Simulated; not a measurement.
# F6FeNb, LDA with spin-orbit coupling: a self-consistent calculation at fixed positions

Program: an electronic-structure code (development build), plane waves with its own PAW datasets. The cell is strained, with displaced atoms. It was generated, and needn't be a real material.

## Input

Lengths are in Å, energies in eV and positions fractional. Keys for the starting density, mixing and convergence are left out.

```yaml
crystal:
  lattice:
    - [2.612259, 4.610694, 0.007675]
    - [-2.734667, 4.681367, 0.065325]
    - [-0.00959, -3.060512, 4.509277]
  atoms:
    - { symbol: F, position: [0.350122, 0.181768, 0.267074] }
    - { symbol: F, position: [0.745442, 0.339819, 0.272112] }
    - { symbol: F, position: [0.171798, 0.741765, 0.266429] }
    - { symbol: F, position: [0.634764, 0.822648, 0.736618] }
    - { symbol: F, position: [0.246389, 0.656564, 0.732998] }
    - { symbol: F, position: [0.835533, 0.27218, 0.74548] }
    - { symbol: Fe, position: [0.988769, 0.989993, 0.994983], spin: 4, spin_axis: [0.49295, 0.87006, 0.00145] }
    - { symbol: Nb, position: [0.493164, 0.50969, 0.498715], spin: 1, spin_axis: [0.49295, 0.87006, 0.00145] }
kpoints:
  mp_grid: { grid: [4, 4, 4], shift: [0.0, 0.0, 0.0] }
magnetization:
  noncollinear: true
  spin_orbit: true
scf:
  occupations: { method: fermi_dirac }
hamiltonian:
  pseudopotentials: { kind: paw_fr }
  xc: lda
total_charge: 2
basis:
  ecutwfc: 420
```

## Result

- Free energy: -13639.7936 eV per cell, -1704.9742 eV per atom (its zero depends on the PAW datasets)
- Energy extrapolated to zero smearing: -13639.7934 eV per cell
- Valence electrons: 69
- k-points at the start of the run: 64
- Spin: spinor wavefunctions
- Total spin moment of the cell: about (2.5, 4.3, 0.0) μB

Electrons near each atom are the smooth valence density's integral over a sphere (radii in Å: F 0.96, Fe 1.40, Nb 1.40). The spheres may overlap, only waves up to 11 Å⁻¹ are summed, and the values aren't ionic charges. The spin moments are the program's own, under a smooth weight round each atom that overlaps its neighbours', so an atom can show some of a neighbour's spin and they needn't add up to the total.

| Atom | Electrons | Spin moment (x, y, z), μB |
|---|---|---|
| F 1 | 6.66 | 0.08, 0.14, 0.00 |
| F 2 | 6.70 | 0.10, 0.18, 0.00 |
| F 3 | 6.72 | 0.11, 0.19, 0.00 |
| F 4 | 6.71 | 0.10, 0.18, 0.00 |
| F 5 | 6.68 | 0.12, 0.20, 0.00 |
| F 6 | 6.66 | 0.09, 0.17, 0.00 |
| Fe 7 | 14.78 | 2.04, 3.61, 0.00 |
| Nb 8 | 12.50 | 0.03, 0.05, 0.00 |

Long-wave Fourier components of the smooth valence density, as its integral over the cell times exp(-iG·r), in electrons:

| h k l | d, Å | Re | Im |
|---|---|---|---|
| 0 0 1 | 4.532 | 0.44 | 0.41 |
| 0 1 0 | 4.467 | 1.37 | 1.19 |
| 1 1 -1 | 4.374 | -0.12 | 1.91 |
| 1 0 0 | 4.327 | 2.35 | 0.01 |
| 1 1 0 | 3.863 | 28.3 | 0.79 |
| 1 0 -1 | 3.818 | 28.2 | 0.96 |
| 0 1 -1 | 3.811 | 29.3 | 0.20 |
| 0 1 1 | 2.787 | 9.13 | 0.13 |
| 1 1 -2 | 2.723 | 9.26 | 0.37 |
| 1 0 1 | 2.716 | 9.85 | 1.76 |
| 1 2 -1 | 2.710 | 4.36 | 1.77 |
| 1 -1 0 | 2.672 | 2.77 | 0.63 |
| 2 1 -1 | 2.649 | 3.69 | 0.30 |
| 1 1 1 | 2.363 | 6.35 | 1.05 |

This state isn't known to be the ground state.
